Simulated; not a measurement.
# YBi, PBE: a self-consistent calculation at fixed positions

Program: an electronic-structure code (development build), plane waves with its own PAW datasets. The cell is a known structure type with other elements put in, then strained and with its atoms displaced. It was generated, and needn't be a real material.

## Input

Lengths are in Å, energies in eV and positions fractional. Keys for the starting density, mixing and convergence are left out.

```yaml
crystal:
  lattice:
    - [-0.003342, 3.199509, 3.139228]
    - [3.196672, 0.037307, 3.09858]
    - [3.107584, 3.069772, 0.126394]
  atoms:
    - { symbol: "Y", position: [0.997615, 0.065392, 0.872762] }
    - { symbol: Bi, position: [0.53646, 0.549925, 0.498923] }
kpoints:
  mp_grid: { grid: [5, 5, 5], shift: [0.5, 0.5, 0.5] }
magnetization:
  spin_polarized: false
scf:
  occupations: { method: fermi_dirac }
  lower_state_search: "off"
hamiltonian:
  pseudopotentials: { kind: paw }
  xc: pbe
basis:
  ecutwfc: 420
```

## Result

- Free energy: -16245.9820 eV per cell, -8122.9910 eV per atom (its zero depends on the PAW datasets)
- Energy extrapolated to zero smearing: -16245.9815 eV per cell
- Valence electrons: 26
- k-points at the start of the run: 63
- Spin: not polarised

Electrons near each atom are the smooth valence density's integral over a sphere (radii in Å: Y 1.40, Bi 1.40). The spheres may overlap, only waves up to 11 Å⁻¹ are summed, and the values aren't ionic charges.

| Atom | Electrons |
|---|---|
| Y 1 | 8.99 |
| Bi 2 | 13.21 |

Long-wave Fourier components of the smooth valence density, as the integral over the cell of the density times exp(-iG·r), in electrons:

| h k l | d, Å | Re | Im |
|---|---|---|---|
| 1 0 0 | 3.654 | -2.99 | 2.29 |
| 1 1 1 | 3.651 | -2.40 | 7.46 |
| 0 1 0 | 3.588 | -3.25 | 0.42 |
| 0 0 1 | 3.455 | -4.94 | 4.31 |
| 0 1 1 | 3.152 | 13.1 | -0.44 |
| 1 0 1 | 3.111 | 11.7 | 2.10 |
| 1 1 0 | 3.051 | 11.8 | -6.23 |
| 1 -1 0 | 2.249 | 8.43 | 1.87 |
| 2 1 1 | 2.241 | 6.99 | -2.22 |
| 1 2 1 | 2.225 | 6.94 | -3.93 |
| 1 1 2 | 2.181 | 5.58 | 0.61 |
| 1 0 -1 | 2.161 | 7.16 | -3.50 |
| 0 1 -1 | 2.121 | 5.66 | -4.48 |
| 2 0 1 | 1.915 | -1.68 | 3.60 |

This state isn't known to be the ground state.
